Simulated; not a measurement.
# Sm2N2, PBE +U: a self-consistent calculation at fixed positions

Program: an electronic-structure code (development build), plane waves with its own PAW datasets. The cell is a known structure type with other elements put in, at an estimated volume. It was generated, and needn't be a real material.

## Input

Lengths are in Å, energies in eV and positions fractional. Keys for the starting density, mixing and convergence are left out.

```yaml
crystal:
  lattice:
    - [4.9087518, 2.4543759, 2.4543759]
    - [2.4543759, 4.9087518, 2.4543759]
    - [2.4543759, 2.4543759, 4.9087518]
  atoms:
    - { symbol: Sm, position: [0.0, 0.0, 0.0], spin: 5.0 }
    - { symbol: Sm, position: [0.5, 0.5, 0.5], spin: 5.0 }
    - { symbol: "N", position: [0.25, 0.25, 0.25] }
    - { symbol: "N", position: [0.75, 0.75, 0.75] }
kpoints:
  mp_grid: { grid: [6, 6, 6], shift: [0.5, 0.5, 0.5] }
magnetization:
  spin_polarized: true
scf:
  occupations: { method: fermi_dirac }
hamiltonian:
  pseudopotentials: { kind: paw }
  xc: pbe
  hubbard:
    projectors: all-electron-ortho-atomic
    sites: [{ species: Sm, l: f, u_eff: 4.84 }]
basis:
  ecutwfc: 420
```

## Result

- Free energy: -17259.7663 eV per cell, -4314.9416 eV per atom (its zero depends on the PAW datasets)
- Energy extrapolated to zero smearing: -17259.7618 eV per cell
- Valence electrons: 42
- k-points at the start of the run: 108 (the crystal's symmetry wasn't imposed)
- Spin: collinear
- Total spin moment of the cell: about 10.0 μB

Electrons near each atom are the smooth valence density's integral over a sphere (radii in Å: Sm 1.40, N 1.02). The spheres may overlap, only waves up to 11 Å⁻¹ are summed, and the values aren't ionic charges. The spin moments are the program's own, from other spheres that don't overlap.

| Atom | Electrons | Spin moment, μB |
|---|---|---|
| Sm 1 | 13.83 | 4.92 |
| Sm 2 | 13.83 | 4.92 |
| N 3 | 4.87 | -0.15 |
| N 4 | 4.87 | -0.15 |

Long-wave Fourier components of the smooth valence density, as its integral over the cell times exp(-iG·r), in electrons:

| h k l | d, Å | Re | Im |
|---|---|---|---|
| 0 1 1 | 2.834 | 9.60 | 0.00 |
| 1 0 1 | 2.834 | 9.60 | 0.00 |
| 1 1 0 | 2.834 | 9.60 | 0.00 |
| 2 2 2 | 2.834 | 9.60 | 0.00 |
| 2 1 1 | 2.454 | 19.5 | 0.00 |
| 1 1 2 | 2.454 | 19.5 | 0.00 |
| 1 2 1 | 2.454 | 19.5 | 0.00 |
| 3 3 2 | 1.736 | 10.5 | 0.00 |
| 0 1 -1 | 1.736 | 10.5 | 0.00 |
| 1 0 -1 | 1.736 | 10.5 | 0.00 |
| 1 -1 0 | 1.736 | 10.5 | 0.00 |
| 2 3 3 | 1.736 | 10.5 | 0.00 |
| 3 2 3 | 1.736 | 10.5 | 0.00 |
| 0 0 2 | 1.480 | 3.03 | 0.00 |

This state isn't known to be the ground state. An open f shell has many self-consistent states, and a run often ends in a higher one.
